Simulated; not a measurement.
# S2LuRb, Hartree-Fock: a self-consistent calculation at fixed positions

Program: an electronic-structure code (development build), plane waves with its own PAW datasets. The cell is a known structure type with other elements put in, at an estimated volume. It was generated, and needn't be a real material.

## Input

Lengths are in Å, energies in eV and positions fractional. Keys for the starting density, mixing and convergence are left out.

```yaml
crystal:
  lattice:
    - [3.981583, 0.0, 0.0]
    - [-1.990791, 3.448156, 0.0]
    - [0.0, -2.298768, 7.589565]
  atoms:
    - { symbol: S, position: [0.23179, 0.46358, 0.69537] }
    - { symbol: S, position: [0.76821, 0.53642, 0.30463] }
    - { symbol: Lu, position: [0.5, 0.0, 0.5] }
    - { symbol: Rb, position: [0.0, 0.0, 0.0] }
kpoints:
  mp_grid: { grid: [3, 3, 2], shift: [0, 0, 0] }
magnetization:
  spin_polarized: false
scf:
  occupations: { method: gaussian, width: 0.2725 }
hamiltonian:
  pseudopotentials: { kind: paw }
  xc: hf
basis:
  ecutwfc: 420
```

## Result

The hybrid ran on the mesh above. Its free energy and density were then corrected to a 5×5×3 mesh, by adding the change that a PBE run showed between the two meshes.

- Free energy: -19620.8265 eV per cell, -4905.2066 eV per atom (its zero depends on the PAW datasets)
- Valence electrons: 46
- k-points at the start of the run: 8
- Spin: not polarised

Electrons near each atom are the smooth valence density's integral over a sphere (radii in Å: S 1.32, Lu 1.40, Rb 1.40). The spheres may overlap, only waves up to 11 Å⁻¹ are summed, and the values aren't ionic charges.

| Atom | Electrons |
|---|---|
| S 1 | 5.52 |
| S 2 | 5.52 |
| Lu 3 | 22.62 |
| Rb 4 | 7.49 |

Long-wave Fourier components of the smooth valence density, as its integral over the cell times exp(-iG·r), in electrons:

| h k l | d, Å | Re | Im |
|---|---|---|---|
| 0 0 1 | 7.590 | -19.0 | 0.00 |
| 0 0 2 | 3.795 | 18.6 | 0.00 |
| 0 1 -1 | 3.409 | -12.6 | 0.00 |
| 1 0 0 | 3.409 | -12.6 | 0.00 |
| 1 -1 0 | 3.409 | -12.6 | 0.00 |
| 0 1 0 | 3.300 | 16.4 | 0.00 |
| 1 0 -1 | 3.300 | 16.4 | 0.00 |
| 1 -1 1 | 3.300 | 16.4 | 0.00 |
| 0 1 -2 | 2.949 | 25.8 | 0.00 |
| 1 0 1 | 2.949 | 25.8 | 0.00 |
| 1 -1 -1 | 2.949 | 25.8 | 0.00 |
| 0 1 1 | 2.749 | -10.1 | 0.00 |
| 1 0 -2 | 2.749 | -10.1 | 0.00 |
| 1 -1 2 | 2.749 | -10.1 | 0.00 |

This state isn't known to be the ground state.
